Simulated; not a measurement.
# Ba4As2, PBE: a self-consistent calculation at fixed positions

Program: an electronic-structure code (development build), plane waves with its own PAW datasets. The cell is disordered. It was generated, and needn't be a real material.

## Input

Lengths are in Å, energies in eV and positions fractional. Keys for the starting density, mixing and convergence are left out.

```yaml
crystal:
  lattice:
    - [6.116021, 0.053451, 0.657934]
    - [0.652832, 7.079332, -0.060089]
    - [0.434172, -0.819487, 6.072471]
  atoms:
    - { symbol: Ba, position: [0.199659, 0.533184, 0.811069] }
    - { symbol: Ba, position: [0.862863, 0.741549, 0.401141] }
    - { symbol: Ba, position: [0.321501, 0.076758, 0.365767] }
    - { symbol: Ba, position: [0.715116, 0.189451, 0.851377] }
    - { symbol: As, position: [0.44855, 0.532437, 0.248749] }
    - { symbol: As, position: [0.825944, 0.284128, 0.346527] }
kpoints:
  mp_grid: { grid: [3, 3, 3], shift: [0.0, 0.0, 0.5] }
magnetization:
  spin_polarized: false
scf:
  occupations: { method: fermi_dirac }
  lower_state_search: "off"
hamiltonian:
  pseudopotentials: { kind: paw }
  xc: pbe
basis:
  ecutwfc: 420
```

## Result

- Free energy: -33513.3399 eV per cell, -5585.5567 eV per atom (its zero depends on the PAW datasets)
- Energy extrapolated to zero smearing: -33513.2443 eV per cell
- Valence electrons: 70
- k-points at the start of the run: 14
- Spin: not polarised

Electrons near each atom are the smooth valence density's integral over a sphere (radii in Å: Ba 1.40, As 1.40). The spheres may overlap, only waves up to 11 Å⁻¹ are summed, and the values aren't ionic charges.

| Atom | Electrons |
|---|---|
| Ba 1 | 7.36 |
| Ba 2 | 7.38 |
| Ba 3 | 7.37 |
| Ba 4 | 7.40 |
| As 5 | 13.91 |
| As 6 | 13.94 |

Long-wave Fourier components of the smooth valence density, as its integral over the cell times exp(-iG·r), in electrons:

| h k l | d, Å | Re | Im |
|---|---|---|---|
| 0 1 0 | 6.989 | -14.8 | -12.3 |
| 1 0 0 | 6.009 | -4.34 | 6.83 |
| 0 0 1 | 5.975 | -11.2 | -21.7 |
| 0 1 -1 | 4.936 | -0.11 | -6.08 |
| 1 1 0 | 4.869 | 17.2 | 3.10 |
| 1 0 1 | 4.710 | -0.61 | 2.34 |
| 1 -1 0 | 4.297 | -5.23 | 5.72 |
| 0 1 1 | 4.229 | -5.31 | 8.90 |
| 1 -1 1 | 3.950 | -2.25 | -2.85 |
| 1 0 -1 | 3.882 | -8.59 | -11.9 |
| 1 1 1 | 3.864 | -8.84 | -3.64 |
| 1 1 -1 | 3.691 | 14.1 | 17.9 |
| 0 2 0 | 3.494 | -1.06 | -8.66 |
| 0 2 -1 | 3.244 | 6.53 | -2.02 |

This state isn't known to be the ground state.
